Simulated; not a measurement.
# MnCl2, PBE: a self-consistent calculation at fixed positions

Program: an electronic-structure code (development build), plane waves with its own PAW datasets. The cell is strained, with displaced atoms. It was generated, and needn't be a real material.

## Input

Lengths are in Å, energies in eV and positions fractional. Keys for the starting density, mixing and convergence are left out.

```yaml
crystal:
  lattice:
    - [3.683544, -0.01374, -0.014094]
    - [-1.853671, 3.242526, -0.027662]
    - [-0.014334, -2.220418, 5.948235]
  atoms:
    - { symbol: Mn, position: [0.053338, 0.026352, 0.023294] }
    - { symbol: Cl, position: [0.259568, 0.441739, 0.777356] }
    - { symbol: Cl, position: [0.751775, 0.463994, 0.243453] }
kpoints:
  mp_grid: { grid: [6, 6, 3], shift: [0.0, 0.0, 0.0] }
magnetization:
  spin_polarized: false
scf:
  occupations: { method: fermi_dirac }
  lower_state_search: "off"
hamiltonian:
  pseudopotentials: { kind: paw }
  xc: pbe
basis:
  ecutwfc: 420
```

## Result

- Free energy: -6058.4431 eV per cell, -2019.4810 eV per atom (its zero depends on the PAW datasets)
- Energy extrapolated to zero smearing: -6058.3295 eV per cell
- Valence electrons: 29
- k-points at the start of the run: 56
- Spin: not polarised

Electrons near each atom are the smooth valence density's integral over a sphere (radii in Å: Mn 1.40, Cl 1.28). The spheres may overlap, only waves up to 11 Å⁻¹ are summed, and the values aren't ionic charges.

| Atom | Electrons |
|---|---|
| Mn 1 | 14.10 |
| Cl 2 | 6.16 |
| Cl 3 | 6.19 |

Long-wave Fourier components of the smooth valence density, as the integral over the cell of the density times exp(-iG·r), in electrons:

| h k l | d, Å | Re | Im |
|---|---|---|---|
| 0 0 1 | 5.924 | 14.4 | -2.00 |
| 0 1 -1 | 3.195 | 9.46 | -0.70 |
| 1 -1 0 | 3.158 | 11.2 | -2.01 |
| 1 0 0 | 3.131 | 9.81 | -3.50 |
| 1 -1 1 | 3.024 | 3.56 | -0.56 |
| 1 0 -1 | 3.020 | 3.22 | -2.20 |
| 0 1 0 | 3.019 | 3.54 | -3.83 |
| 0 0 2 | 2.962 | 3.28 | -2.13 |
| 0 1 -2 | 2.642 | 14.4 | 3.43 |
| 1 -1 -1 | 2.598 | 14.7 | -1.63 |
| 1 0 1 | 2.571 | 13.5 | -4.89 |
| 1 0 -2 | 2.395 | 7.97 | -0.48 |
| 1 -1 2 | 2.388 | 6.64 | -3.30 |
| 0 1 1 | 2.367 | 8.14 | -2.81 |

This state isn't known to be the ground state. Spin polarisation was switched off, and a magnetic state may lie much lower.
